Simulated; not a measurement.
# Ti2Cd2, r2SCAN with spin-orbit coupling: a self-consistent calculation at fixed positions

Program: an electronic-structure code (development build), plane waves with its own PAW datasets. The cell matches entry 1525204 of the Crystallography Open Database, at 0.983 times its volume per atom.

## Input

Lengths are in Å, energies in eV and positions fractional. Keys for the starting density, mixing and convergence are left out.

```yaml
crystal:
  lattice:
    - [2.887166, 0.0, 0.0]
    - [0.0, 2.887166, 0.0]
    - [0.0, 0.0, 8.902096]
  atoms:
    - { symbol: Ti, position: [0.0, 0.5, 0.608] }
    - { symbol: Ti, position: [0.5, 0.0, 0.392] }
    - { symbol: Cd, position: [0.0, 0.5, 0.13] }
    - { symbol: Cd, position: [0.5, 0.0, 0.87] }
kpoints:
  mp_grid: { grid: [6, 6, 2], shift: [0.5, 0.5, 0.5] }
magnetization:
  noncollinear: true
  spin_orbit: true
scf:
  occupations: { method: fermi_dirac }
hamiltonian:
  pseudopotentials: { kind: paw_fr }
  xc: r2scan
basis:
  ecutwfc: 500
```

## Result

- Free energy: -21527.7619 eV per cell, -5381.9405 eV per atom (its zero depends on the PAW datasets)
- Energy extrapolated to zero smearing: -21527.7294 eV per cell
- Valence electrons: 64
- k-points at the start of the run: 6
- Spin: spinor wavefunctions, with every site's spin moment under 0.01 μB

Electrons near each atom are the smooth valence density's integral over a sphere (radii in Å: Ti 1.40, Cd 1.40). The spheres may overlap, only waves up to 11 Å⁻¹ are summed, and the values aren't ionic charges.

| Atom | Electrons |
|---|---|
| Ti 1 | 10.87 |
| Ti 2 | 10.87 |
| Cd 3 | 18.87 |
| Cd 4 | 18.87 |

Long-wave Fourier components of the smooth valence density, as its integral over the cell times exp(-iG·r), in electrons:

| h k l | d, Å | Re | Im |
|---|---|---|---|
| 0 0 1 | 8.902 | 8.50 | 0.00 |
| 0 0 2 | 4.451 | 2.00 | 0.00 |
| 0 0 3 | 2.967 | -14.4 | 0.00 |
| 0 1 1 | 2.746 | 0.00 | 10.0 |
| 0 1 -1 | 2.746 | 0.00 | -10.0 |
| 1 0 1 | 2.746 | 0.00 | -10.0 |
| 1 0 -1 | 2.746 | 0.00 | 10.0 |
| 0 1 2 | 2.422 | 0.00 | 34.2 |
| 0 1 -2 | 2.422 | 0.00 | -34.2 |
| 1 0 2 | 2.422 | 0.00 | -34.2 |
| 1 0 -2 | 2.422 | 0.00 | 34.2 |
| 0 0 4 | 2.225 | -30.5 | 0.00 |
| 0 1 3 | 2.069 | 0.00 | 3.25 |
| 0 1 -3 | 2.069 | 0.00 | -3.25 |

This state isn't known to be the ground state.
